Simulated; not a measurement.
# UO2F2, PBE with spin-orbit coupling: a self-consistent calculation at fixed positions

Program: an electronic-structure code (development build), plane waves with its own PAW datasets. The cell matches entry 9009152 of the Crystallography Open Database, at 1.000 times its volume per atom.

## Input

Lengths are in Å, energies in eV and positions fractional. Keys for the starting density, mixing and convergence are left out.

```yaml
crystal:
  lattice:
    - [2.103, 1.21417, 5.23067]
    - [-2.103, 1.21417, 5.23067]
    - [0.0, -2.42834, 5.23067]
  atoms:
    - { symbol: U, position: [0.0, 0.0, 0.0] }
    - { symbol: O, position: [0.122, 0.122, 0.122] }
    - { symbol: O, position: [0.878, 0.878, 0.878] }
    - { symbol: F, position: [0.294, 0.294, 0.294] }
    - { symbol: F, position: [0.706, 0.706, 0.706] }
kpoints:
  mp_grid: { grid: [5, 5, 5], shift: [0.0, 0.0, 0.0] }
magnetization:
  noncollinear: true
  spin_orbit: true
scf:
  occupations: { method: fermi_dirac }
hamiltonian:
  pseudopotentials: { kind: paw_fr }
  xc: pbe
basis:
  ecutwfc: 420
```

## Result

- Free energy: -16931.1323 eV per cell, -3386.2265 eV per atom (its zero depends on the PAW datasets)
- Energy extrapolated to zero smearing: -16931.1289 eV per cell
- Valence electrons: 40
- k-points at the start of the run: 19
- Spin: spinor wavefunctions, with every site's spin moment under 0.01 μB

Electrons near each atom are the smooth valence density's integral over a sphere (radii in Å: U 1.40, O 0.95, F 0.96). The spheres may overlap, only waves up to 11 Å⁻¹ are summed, and the values aren't ionic charges.

| Atom | Electrons |
|---|---|
| U 1 | 11.29 |
| O 2 | 5.61 |
| O 3 | 5.61 |
| F 4 | 6.68 |
| F 5 | 6.68 |

Long-wave Fourier components of the smooth valence density, as the integral over the cell of the density times exp(-iG·r), in electrons:

| h k l | d, Å | Re | Im |
|---|---|---|---|
| 1 1 1 | 5.231 | 11.7 | 0.00 |
| 1 0 0 | 3.548 | 10.7 | 0.00 |
| 0 0 1 | 3.548 | 10.7 | 0.00 |
| 0 1 0 | 3.548 | 10.7 | 0.00 |
| 1 0 1 | 3.304 | -3.10 | 0.00 |
| 0 1 1 | 3.304 | -3.10 | 0.00 |
| 1 1 0 | 3.304 | -3.10 | 0.00 |
| 2 1 1 | 2.669 | 0.83 | 0.00 |
| 1 1 2 | 2.669 | 0.83 | 0.00 |
| 1 2 1 | 2.669 | 0.83 | 0.00 |
| 2 2 2 | 2.615 | 3.89 | 0.00 |
| 2 1 2 | 2.378 | -11.7 | 0.00 |
| 1 2 2 | 2.378 | -11.7 | 0.00 |
| 2 2 1 | 2.378 | -11.7 | 0.00 |

This state isn't known to be the ground state. An open f shell has many self-consistent states, and a run often ends in a higher one.
